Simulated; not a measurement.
# Y2B2O6, revPBE0: a self-consistent calculation at fixed positions

Program: an electronic-structure code (development build), plane waves with its own PAW datasets. The cell is a known structure type with other elements put in, at an estimated volume. It was generated, and needn't be a real material.

## Input

Lengths are in Å, energies in eV and positions fractional. Keys for the starting density, mixing and convergence are left out.

```yaml
crystal:
  lattice:
    - [4.863588, 0.0, 0.0]
    - [-2.431794, 4.211997, 0.0]
    - [-2.431794, 1.403999, 4.992015]
  atoms:
    - { symbol: "Y", position: [0.0, 0.0, 0.0] }
    - { symbol: "Y", position: [0.5, 0.5, 0.5] }
    - { symbol: B, position: [0.25, 0.75, 0.75] }
    - { symbol: B, position: [0.75, 0.25, 0.25] }
    - { symbol: O, position: [0.94096, 0.75, 0.75] }
    - { symbol: O, position: [0.25, 0.44096, 0.75] }
    - { symbol: O, position: [0.55904, 0.05904, 0.75] }
    - { symbol: O, position: [0.05904, 0.25, 0.25] }
    - { symbol: O, position: [0.75, 0.55904, 0.25] }
    - { symbol: O, position: [0.44096, 0.94096, 0.25] }
kpoints:
  mp_grid: { grid: [3, 3, 2], shift: [0, 0, 0] }
magnetization:
  spin_polarized: false
scf:
  occupations: { method: fermi_dirac, width: 0.0325 }
hamiltonian:
  pseudopotentials: { kind: paw }
  xc: revpbe0
basis:
  ecutwfc: 420
```

## Result

The hybrid ran on the mesh above. Its free energy and density were then corrected to a 5×5×4 mesh, by adding the change that a revPBE run showed between the two meshes.

- Free energy: -11444.0253 eV per cell, -1144.4025 eV per atom (its zero depends on the PAW datasets)
- Valence electrons: 64
- k-points at the start of the run: 8
- Spin: not polarised

Electrons near each atom are the smooth valence density's integral over a sphere (radii in Å: Y 1.40, B 1.15, O 0.95). The spheres may overlap, only waves up to 11 Å⁻¹ are summed, and the values aren't ionic charges.

| Atom | Electrons |
|---|---|
| Y 1 | 9.60 |
| Y 2 | 9.60 |
| B 3 | 3.94 |
| B 4 | 3.94 |
| O 5 | 5.93 |
| O 6 | 5.93 |
| O 7 | 5.93 |
| O 8 | 5.93 |
| O 9 | 5.93 |
| O 10 | 5.93 |

Long-wave Fourier components of the smooth valence density, as the integral over the cell of the density times exp(-iG·r), in electrons:

| h k l | d, Å | Re | Im |
|---|---|---|---|
| 1 0 -1 | 3.671 | 7.23 | 0.00 |
| 1 -1 0 | 3.671 | 7.23 | 0.00 |
| 0 1 1 | 3.671 | 7.23 | 0.00 |
| 1 0 1 | 2.798 | 14.2 | 0.00 |
| 1 -1 -2 | 2.798 | 14.2 | 0.00 |
| 0 1 -1 | 2.798 | 14.2 | 0.00 |
| 0 0 2 | 2.496 | -17.0 | 0.00 |
| 2 -1 -1 | 2.432 | -1.84 | 0.00 |
| 1 1 0 | 2.432 | -1.84 | 0.00 |
| 1 -2 -1 | 2.432 | -1.84 | 0.00 |
| 2 -1 0 | 2.186 | 17.7 | 0.00 |
| 2 -1 -2 | 2.186 | -17.7 | 0.00 |
| 1 1 1 | 2.186 | -17.7 | 0.00 |
| 1 1 -1 | 2.186 | 17.7 | 0.00 |

This state isn't known to be the ground state.
